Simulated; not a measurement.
# Ag2Al2Se4, PBE: a self-consistent calculation at fixed positions

Program: an electronic-structure code (development build), plane waves with its own PAW datasets. The cell is a known structure type with other elements put in, at an estimated volume. It was generated, and needn't be a real material.

## Input

Lengths are in Å, energies in eV and positions fractional. Keys for the starting density, mixing and convergence are left out.

```yaml
crystal:
  lattice:
    - [0.0, 5.729325, 0.0]
    - [5.729325, 0.0, 0.0]
    - [2.864663, 2.864663, -5.609445]
  atoms:
    - { symbol: Ag, position: [0.0, 0.0, 0.0] }
    - { symbol: Ag, position: [0.75, 0.25, 0.5] }
    - { symbol: Al, position: [0.5, 0.5, 0.0] }
    - { symbol: Al, position: [0.25, 0.75, 0.5] }
    - { symbol: Se, position: [0.375, 0.393, 0.75] }
    - { symbol: Se, position: [0.607, 0.125, 0.25] }
    - { symbol: Se, position: [0.875, 0.857, 0.75] }
    - { symbol: Se, position: [0.143, 0.625, 0.25] }
kpoints:
  mp_grid: { grid: [4, 4, 3], shift: [0.0, 0.0, 0.5] }
magnetization:
  spin_polarized: false
scf:
  occupations: { method: fermi_dirac }
  lower_state_search: "off"
hamiltonian:
  pseudopotentials: { kind: paw }
  xc: pbe
basis:
  ecutwfc: 420
```

## Result

- Free energy: -38136.9110 eV per cell, -4767.1139 eV per atom (its zero depends on the PAW datasets)
- Energy extrapolated to zero smearing: -38136.9110 eV per cell
- Valence electrons: 108
- k-points at the start of the run: 17
- Spin: not polarised

Electrons near each atom are the smooth valence density's integral over a sphere (radii in Å: Ag 1.40, Al 1.40, Se 1.40). The spheres may overlap, only waves up to 11 Å⁻¹ are summed, and the values aren't ionic charges.

| Atom | Electrons |
|---|---|
| Ag 1 | 18.23 |
| Ag 2 | 18.23 |
| Al 3 | 2.25 |
| Al 4 | 2.25 |
| Se 5 | 15.25 |
| Se 6 | 15.25 |
| Se 7 | 15.25 |
| Se 8 | 15.25 |

Long-wave Fourier components of the smooth valence density, as its integral over the cell times exp(-iG·r), in electrons:

| h k l | d, Å | Re | Im |
|---|---|---|---|
| 0 1 0 | 5.103 | 12.5 | -12.5 |
| 0 1 1 | 5.103 | 12.5 | 12.5 |
| 1 0 0 | 5.103 | 12.5 | 12.5 |
| 1 0 1 | 5.103 | 12.5 | -12.5 |
| 1 1 2 | 3.284 | 28.1 | -45.8 |
| 1 -1 1 | 3.284 | 28.1 | 45.8 |
| 1 -1 -1 | 3.284 | 28.1 | -45.8 |
| 1 1 0 | 3.284 | 28.1 | 45.8 |
| 0 1 2 | 3.132 | 14.3 | -14.3 |
| 0 1 -1 | 3.132 | 14.3 | 14.3 |
| 1 0 2 | 3.132 | 14.3 | 14.3 |
| 1 0 -1 | 3.132 | 14.3 | -14.3 |
| 0 2 1 | 2.865 | -16.5 | 0.00 |
| 2 0 1 | 2.865 | -16.5 | 0.00 |

This state isn't known to be the ground state.
